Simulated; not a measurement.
# F6MnRb2Na, HSE06: a self-consistent calculation at fixed positions

Program: an electronic-structure code (development build), plane waves with its own PAW datasets. The cell matches entry 1532271 of the Crystallography Open Database, at 1.012 times its volume per atom.

## Input

Lengths are in Å, energies in eV and positions fractional. Keys for the starting density, mixing and convergence are left out.

```yaml
crystal:
  lattice:
    - [0.0, 5.937867, 0.0]
    - [5.937867, 0.0, 0.0]
    - [2.968934, 2.968934, -4.34674]
  atoms:
    - { symbol: F, position: [0.231, 0.231, 0.538] }
    - { symbol: F, position: [0.769, 0.769, 0.462] }
    - { symbol: Mn, position: [0.0, 0.0, 0.0] }
    - { symbol: Rb, position: [0.75, 0.25, 0.5] }
    - { symbol: Rb, position: [0.25, 0.75, 0.5] }
    - { symbol: F, position: [0.221, 0.221, 0.0] }
    - { symbol: F, position: [0.221, 0.779, 0.0] }
    - { symbol: F, position: [0.779, 0.779, 0.0] }
    - { symbol: F, position: [0.779, 0.221, 0.0] }
    - { symbol: Na, position: [0.5, 0.5, 0.0] }
kpoints:
  mp_grid: { grid: [2, 2, 3], shift: [0, 0, 0] }
magnetization:
  spin_polarized: false
scf:
  occupations: { method: fermi_dirac }
hamiltonian:
  pseudopotentials: { kind: paw }
  xc: hse06
basis:
  ecutwfc: 420
```

## Result

The hybrid ran on the mesh above. Its free energy and density were then corrected to a 4×4×4 mesh, by adding the change that a PBE run showed between the two meshes.

- Free energy: -16781.5962 eV per cell, -1678.1596 eV per atom (its zero depends on the PAW datasets)
- Valence electrons: 84
- k-points at the start of the run: 6
- Spin: not polarised

Electrons near each atom are the smooth valence density's integral over a sphere (radii in Å: F 0.96, Mn 1.40, Rb 1.40, Na 1.40). The spheres may overlap, only waves up to 11 Å⁻¹ are summed, and the values aren't ionic charges.

| Atom | Electrons |
|---|---|
| F 1 | 6.74 |
| F 2 | 6.74 |
| Mn 3 | 15.57 |
| Rb 4 | 7.47 |
| Rb 5 | 7.47 |
| F 6 | 6.77 |
| F 7 | 6.77 |
| F 8 | 6.77 |
| F 9 | 6.77 |
| Na 10 | 8.32 |

Long-wave Fourier components of the smooth valence density, as the integral over the cell of the density times exp(-iG·r), in electrons:

| h k l | d, Å | Re | Im |
|---|---|---|---|
| 0 1 0 | 4.903 | 11.1 | 0.00 |
| 0 1 1 | 4.903 | 11.1 | 0.00 |
| 1 0 0 | 4.903 | 11.1 | 0.00 |
| 1 0 1 | 4.903 | 11.1 | 0.00 |
| 0 0 1 | 4.347 | 20.5 | 0.00 |
| 1 -1 0 | 4.199 | 21.2 | 0.00 |
| 1 1 1 | 4.199 | 21.2 | 0.00 |
| 1 1 0 | 3.020 | 15.2 | 0.00 |
| 1 1 2 | 3.020 | 15.2 | 0.00 |
| 1 -1 1 | 3.020 | 15.2 | 0.00 |
| 1 -1 -1 | 3.020 | 15.2 | 0.00 |
| 0 2 1 | 2.969 | 15.5 | 0.00 |
| 2 0 1 | 2.969 | 15.5 | 0.00 |
| 0 1 -1 | 2.604 | 3.04 | 0.00 |

This state isn't known to be the ground state. Spin polarisation was switched off, and a magnetic state may lie much lower.
